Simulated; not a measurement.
# Cd4Sb6S2, a composed functional: a self-consistent calculation at fixed positions

Program: an electronic-structure code (development build), plane waves with its own PAW datasets. The cell is a known structure type with other elements put in, at an estimated volume, with no exact symmetry. It was generated, and needn't be a real material.

## Input

Lengths are in Å, energies in eV and positions fractional. Keys for the starting density, mixing and convergence are left out.

```yaml
crystal:
  lattice:
    - [4.28642101, 4.68802261, -0.02587338]
    - [4.2962034, -4.69666145, -0.06504507]
    - [1.41368971, -0.03242272, -7.77912028]
  atoms:
    - { symbol: Cd, position: [0.140728, 0.854888, 0.003118] }
    - { symbol: Cd, position: [0.847712, 0.142936, 0.504182] }
    - { symbol: Cd, position: [0.649793, 0.350153, 0.930798] }
    - { symbol: Cd, position: [0.343318, 0.638824, 0.429065] }
    - { symbol: Sb, position: [0.193415, 0.106226, 0.669822] }
    - { symbol: Sb, position: [0.105223, 0.191352, 0.180603] }
    - { symbol: Sb, position: [0.022338, 0.458136, 0.95495] }
    - { symbol: Sb, position: [0.455351, 0.035171, 0.460017] }
    - { symbol: Sb, position: [0.441336, 0.354919, 0.233752] }
    - { symbol: Sb, position: [0.337813, 0.440376, 0.747635] }
    - { symbol: S, position: [0.621776, 0.861844, 0.94757] }
    - { symbol: S, position: [0.86114, 0.61245, 0.445907] }
kpoints:
  mp_grid: { grid: [3, 3, 3], shift: [0.5, 0.0, 0.5] }
magnetization:
  spin_polarized: false
scf:
  occupations: { method: fermi_dirac }
  lower_state_search: "off"
hamiltonian:
  pseudopotentials: { kind: paw }
  xc:
    exchange: { pbe: { weight: 1.0, kappa: 0.684, mu: 0.1469 } }
    correlation: pbe
basis:
  ecutwfc: 420
```

## Result

- Free energy: -73050.4592 eV per cell, -6087.5383 eV per atom (its zero depends on the PAW datasets)
- Energy extrapolated to zero smearing: -73050.3301 eV per cell
- Valence electrons: 182
- k-points at the start of the run: 14
- Spin: not polarised

Electrons near each atom are the smooth valence density's integral over a sphere (radii in Å: Cd 1.40, Sb 1.40, S 1.32). The spheres may overlap, only waves up to 11 Å⁻¹ are summed, and the values aren't ionic charges.

| Atom | Electrons |
|---|---|
| Cd 1 | 18.75 |
| Cd 2 | 18.79 |
| Cd 3 | 18.98 |
| Cd 4 | 18.89 |
| Sb 5 | 13.63 |
| Sb 6 | 13.56 |
| Sb 7 | 13.65 |
| Sb 8 | 13.65 |
| Sb 9 | 13.57 |
| Sb 10 | 13.57 |
| S 11 | 4.98 |
| S 12 | 4.98 |

Long-wave Fourier components of the smooth valence density, as its integral over the cell times exp(-iG·r), in electrons:

| h k l | d, Å | Re | Im |
|---|---|---|---|
| 0 0 1 | 7.763 | 0.35 | -0.04 |
| 0 1 0 | 6.272 | -5.51 | -34.7 |
| 1 0 0 | 6.269 | -2.93 | -33.4 |
| 0 1 1 | 5.270 | -16.1 | -2.50 |
| 1 0 1 | 5.236 | 14.7 | 5.57 |
| 1 -1 0 | 4.692 | 0.55 | -0.24 |
| 1 0 -1 | 4.584 | 21.1 | -2.38 |
| 0 1 -1 | 4.564 | -21.9 | 3.43 |
| 1 1 0 | 4.214 | 32.2 | 0.42 |
| 1 1 1 | 4.038 | 1.03 | -2.55 |
| 1 -1 -1 | 4.030 | -4.41 | -35.4 |
| 1 -1 1 | 4.001 | 5.65 | -38.2 |
| 0 0 2 | 3.882 | 41.2 | 18.3 |
| 0 1 2 | 3.541 | 1.23 | -3.74 |

This state isn't known to be the ground state.
